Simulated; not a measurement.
# CuCrS2, a composed functional: a self-consistent calculation at fixed positions

Program: an electronic-structure code (development build), plane waves with its own PAW datasets. The cell is strained, with displaced atoms. It was generated, and needn't be a real material.

## Input

Lengths are in Å, energies in eV and positions fractional. Keys for the starting density, mixing and convergence are left out.

```yaml
crystal:
  lattice:
    - [1.754397, 3.032643, 0.001621]
    - [-1.743365, 3.026274, -0.00399]
    - [0.00635, -2.022083, 6.266883]
  atoms:
    - { symbol: Cu, position: [0.173443, 0.095586, 0.435095], spin: 1.0 }
    - { symbol: Cr, position: [0.962488, 0.015578, 0.00458], spin: 3.0 }
    - { symbol: S, position: [0.305137, 0.371383, 0.820715] }
    - { symbol: S, position: [0.737961, 0.788302, 0.176261] }
kpoints:
  mp_grid: { grid: [6, 6, 3], shift: [0, 0, 0] }
magnetization:
  spin_polarized: true
scf:
  occupations: { method: fermi_dirac }
hamiltonian:
  pseudopotentials: { kind: paw }
  xc:
    exchange: pbe
    correlation: pbe
    exx: { coeff: 0.257, omega: 0.305 }
basis:
  ecutwfc: 420
```

## Result

- Free energy: -11807.0747 eV per cell, -2951.7687 eV per atom (its zero depends on the PAW datasets)
- Energy extrapolated to zero smearing: -11807.0743 eV per cell
- Valence electrons: 45
- k-points at the start of the run: 56
- Spin: collinear
- Total spin moment of the cell: about 3.0 μB

Electrons near each atom are the smooth valence density's integral over a sphere (radii in Å: Cu 1.40, Cr 1.40, S 1.32). The spheres may overlap, only waves up to 11 Å⁻¹ are summed, and the values aren't ionic charges. The spin moments are the program's own, from other spheres that don't overlap.

| Atom | Electrons | Spin moment, μB |
|---|---|---|
| Cu 1 | 18.29 | 0.03 |
| Cr 2 | 14.14 | 2.40 |
| S 3 | 5.64 | -0.02 |
| S 4 | 5.75 | -0.02 |

Long-wave Fourier components of the smooth valence density, as the integral over the cell of the density times exp(-iG·r), in electrons:

| h k l | d, Å | Re | Im |
|---|---|---|---|
| 0 0 1 | 6.266 | 0.64 | -7.29 |
| 0 0 2 | 3.133 | 16.3 | 10.2 |
| 1 0 0 | 2.996 | 14.8 | -10.6 |
| 1 1 -1 | 2.991 | 16.6 | 14.1 |
| 0 1 0 | 2.985 | 20.2 | -8.52 |
| 1 0 -1 | 2.885 | 2.99 | 17.5 |
| 1 1 0 | 2.883 | 3.81 | -10.3 |
| 0 1 -1 | 2.882 | -2.78 | 13.9 |
| 1 0 1 | 2.552 | 0.60 | 9.83 |
| 1 1 -2 | 2.547 | -0.02 | -8.40 |
| 0 1 1 | 2.540 | -2.52 | 0.17 |
| 0 1 -2 | 2.360 | 8.17 | -12.1 |
| 1 0 -2 | 2.358 | 1.23 | -9.56 |
| 1 1 1 | 2.358 | 2.08 | 14.8 |

This state isn't known to be the ground state. A hybrid can settle in a wrong state on a partly filled d or f shell, so these values are doubtful.
